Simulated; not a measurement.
# BiF2Ag2, PBE +U with spin-orbit coupling: a self-consistent calculation at fixed positions

Program: an electronic-structure code (development build), plane waves with its own PAW datasets. The cell is a known structure type with other elements put in, at an estimated volume. It was generated, and needn't be a real material.

## Input

Lengths are in Å, energies in eV and positions fractional. Keys for the starting density, mixing and convergence are left out.

```yaml
crystal:
  lattice:
    - [0.0, 3.903217, 0.0]
    - [3.903217, 0.0, 0.0]
    - [1.951609, 1.951609, -6.522923]
  atoms:
    - { symbol: Bi, position: [0.0, 0.0, 0.0] }
    - { symbol: F, position: [0.25, 0.75, 0.5] }
    - { symbol: F, position: [0.75, 0.25, 0.5] }
    - { symbol: Ag, position: [0.344, 0.344, 0.312] }
    - { symbol: Ag, position: [0.656, 0.656, 0.688] }
kpoints:
  mp_grid: { grid: [5, 5, 3], shift: [0.5, 0.5, 0.0] }
magnetization:
  noncollinear: true
  spin_orbit: true
scf:
  occupations: { method: gaussian, width: 0.0444 }
hamiltonian:
  pseudopotentials: { kind: paw_fr }
  xc: pbe
  hubbard:
    projectors: all-electron-ortho-atomic
    sites: [{ species: Ag, l: d, u: 1.76, j: 0.56 }]
basis:
  ecutwfc: 420
```

## Result

- Free energy: -29238.4807 eV per cell, -5847.6961 eV per atom (its zero depends on the PAW datasets)
- Energy extrapolated to zero smearing: -29238.4768 eV per cell
- Valence electrons: 67
- k-points at the start of the run: 24
- Spin: spinor wavefunctions, with every site's spin moment under 0.01 μB

Electrons near each atom are the smooth valence density's integral over a sphere (radii in Å: Bi 1.40, F 0.96, Ag 1.40). The spheres may overlap, only waves up to 11 Å⁻¹ are summed, and the values aren't ionic charges.

| Atom | Electrons |
|---|---|
| Bi 1 | 12.65 |
| F 2 | 6.67 |
| F 3 | 6.67 |
| Ag 4 | 17.88 |
| Ag 5 | 17.88 |

Eigenvalues of the Hubbard occupation matrices (spin and orbital together):

- Ag 4 4d: 0.97 0.97 0.97 0.97 0.99 0.99 0.99 0.99 1.00 1.00
- Ag 5 4d: 0.97 0.97 0.97 0.97 0.99 0.99 0.99 0.99 1.00 1.00

Long-wave Fourier components of the smooth valence density, as its integral over the cell times exp(-iG·r), in electrons:

| h k l | d, Å | Re | Im |
|---|---|---|---|
| 0 0 1 | 6.523 | -13.8 | 0.00 |
| 0 1 0 | 3.739 | -6.53 | 0.00 |
| 0 1 1 | 3.739 | -6.53 | 0.00 |
| 1 0 0 | 3.739 | -6.53 | 0.00 |
| 1 0 1 | 3.739 | -6.53 | 0.00 |
| 0 0 2 | 3.261 | 0.86 | 0.00 |
| 0 1 -1 | 2.905 | 31.8 | 0.00 |
| 1 0 -1 | 2.905 | 31.8 | 0.00 |
| 0 1 2 | 2.905 | 31.8 | 0.00 |
| 1 0 2 | 2.905 | 31.8 | 0.00 |
| 1 1 1 | 2.760 | 20.4 | 0.00 |
| 1 -1 0 | 2.760 | 20.4 | 0.00 |
| 1 1 0 | 2.542 | 7.99 | 0.00 |
| 1 -1 1 | 2.542 | 7.98 | 0.00 |

This state isn't known to be the ground state.
